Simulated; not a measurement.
# Be2LiYbAu2, PBE: a self-consistent calculation at fixed positions

Program: an electronic-structure code (development build), plane waves with its own PAW datasets. The cell is a crystal's, with a point defect. It was generated, and needn't be a real material.

## Input

Lengths are in Å, energies in eV and positions fractional. Keys for the starting density, mixing and convergence are left out.

```yaml
crystal:
  lattice:
    - [4.082245, -0.096327, -0.080933]
    - [-2.124544, 3.607333, 0.034808]
    - [-0.131296, -0.010599, 6.743837]
  atoms:
    - { symbol: Be, position: [0.341612, 0.678811, 0.9992] }
    - { symbol: Be, position: [0.667461, 0.319557, 0.502511] }
    - { symbol: Li, position: [0.988668, 0.98452, 0.15682] }
    - { symbol: Yb, position: [0.977933, 0.010544, 0.668819] }
    - { symbol: Au, position: [0.337253, 0.661031, 0.389517] }
    - { symbol: Au, position: [0.662794, 0.328774, 0.886444] }
kpoints:
  mp_grid: { grid: [5, 5, 3], shift: [0.0, 0.5, 0.5] }
magnetization:
  spin_polarized: false
scf:
  occupations: { method: fermi_dirac }
  lower_state_search: "off"
hamiltonian:
  pseudopotentials: { kind: paw }
  xc: pbe
basis:
  ecutwfc: 420
```

## Result

- Free energy: -40484.6760 eV per cell, -6747.4460 eV per atom (its zero depends on the PAW datasets)
- Energy extrapolated to zero smearing: -40484.6024 eV per cell
- Valence electrons: 69
- k-points at the start of the run: 38
- Spin: not polarised

Electrons near each atom are the smooth valence density's integral over a sphere (radii in Å: Be 1.31, Li 1.40, Yb 1.40, Au 1.40). The spheres may overlap, only waves up to 11 Å⁻¹ are summed, and the values aren't ionic charges.

| Atom | Electrons |
|---|---|
| Be 1 | 1.75 |
| Be 2 | 1.97 |
| Li 3 | 2.78 |
| Yb 4 | 22.28 |
| Au 5 | 17.92 |
| Au 6 | 18.03 |

Long-wave Fourier components of the smooth valence density, as its integral over the cell times exp(-iG·r), in electrons:

| h k l | d, Å | Re | Im |
|---|---|---|---|
| 0 0 1 | 6.740 | -9.46 | 17.2 |
| 1 -1 0 | 3.611 | 6.08 | 4.05 |
| 0 1 0 | 3.556 | 5.91 | -1.48 |
| 1 0 0 | 3.467 | 5.15 | 2.69 |
| 0 0 2 | 3.370 | -4.36 | 8.49 |
| 1 -1 -1 | 3.227 | -18.5 | -29.7 |
| 0 1 -1 | 3.151 | -21.3 | -27.7 |
| 1 -1 1 | 3.141 | 3.37 | -4.74 |
| 0 1 1 | 3.139 | 8.16 | -0.83 |
| 1 0 -1 | 3.129 | 8.26 | 0.81 |
| 1 0 1 | 3.039 | -21.8 | 26.0 |
| 1 -1 -2 | 2.505 | -12.0 | 21.6 |
| 1 0 -2 | 2.461 | -11.7 | 21.9 |
| 0 1 -2 | 2.452 | -9.46 | 23.8 |

This state isn't known to be the ground state.
